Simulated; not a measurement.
# La6Ga2, a composed functional: a self-consistent calculation at fixed positions

Program: an electronic-structure code (development build), plane waves with its own PAW datasets. The cell is strained, with displaced atoms. It was generated, and needn't be a real material.

## Input

Lengths are in Å, energies in eV and positions fractional. Keys for the starting density, mixing and convergence are left out.

```yaml
crystal:
  lattice:
    - [11.31822, 0.125505, 0.096804]
    - [0.062753, 5.63031, -0.016279]
    - [0.048402, -0.016279, 5.706324]
  atoms:
    - { symbol: La, position: [0.021195, 0.474073, 0.545809] }
    - { symbol: La, position: [0.558748, 0.544967, 0.458707] }
    - { symbol: La, position: [0.232774, 0.041412, 0.509668] }
    - { symbol: La, position: [0.798355, 0.967225, 0.493803] }
    - { symbol: La, position: [0.313761, 0.384316, 0.987368] }
    - { symbol: La, position: [0.750185, 0.657075, 0.97606] }
    - { symbol: Ga, position: [0.026555, 0.897597, 0.078847] }
    - { symbol: Ga, position: [0.544672, 0.920148, 0.993722] }
kpoints:
  mp_grid: { grid: [1, 2, 2], shift: [0, 0, 0] }
magnetization:
  spin_polarized: false
scf:
  occupations: { method: gaussian, width: 0.0439 }
hamiltonian:
  pseudopotentials: { kind: paw }
  xc:
    exchange: hjs_pbesol
    correlation: pbesol
    exx: { coeff: 0.154, omega: 0.209 }
basis:
  ecutwfc: 420
```

## Result

The hybrid ran on the mesh above. Its free energy and density were then corrected to a 2×3×3 mesh, by adding the change that a PBEsol run showed between the two meshes.

- Free energy: -44568.6903 eV per cell, -5571.0863 eV per atom (its zero depends on the PAW datasets)
- Valence electrons: 92
- k-points at the start of the run: 4
- Spin: not polarised

Electrons near each atom are the smooth valence density's integral over a sphere (radii in Å: La 1.40, Ga 1.40). The spheres may overlap, only waves up to 11 Å⁻¹ are summed, and the values aren't ionic charges.

| Atom | Electrons |
|---|---|
| La 1 | 8.11 |
| La 2 | 8.09 |
| La 3 | 8.13 |
| La 4 | 8.16 |
| La 5 | 8.07 |
| La 6 | 8.26 |
| Ga 7 | 11.61 |
| Ga 8 | 11.78 |

Long-wave Fourier components of the smooth valence density, as its integral over the cell times exp(-iG·r), in electrons:

| h k l | d, Å | Re | Im |
|---|---|---|---|
| 1 0 0 | 11.315 | 1.12 | 4.13 |
| 0 0 1 | 5.706 | 6.50 | -2.85 |
| 2 0 0 | 5.657 | 6.54 | -8.95 |
| 0 1 0 | 5.629 | 9.25 | 14.5 |
| 1 0 1 | 5.130 | -7.23 | -1.45 |
| 1 1 0 | 5.085 | -11.6 | 0.94 |
| 1 0 -1 | 5.060 | -7.34 | 2.89 |
| 1 -1 0 | 4.996 | 18.9 | 0.00 |
| 2 0 1 | 4.052 | 6.58 | -6.49 |
| 2 1 0 | 4.036 | 9.47 | 5.25 |
| 0 1 -1 | 4.019 | 5.50 | 15.6 |
| 0 1 1 | 3.995 | 11.9 | 6.61 |
| 2 0 -1 | 3.983 | 10.8 | 3.91 |
| 2 -1 0 | 3.947 | -4.93 | -12.1 |

This state isn't known to be the ground state.
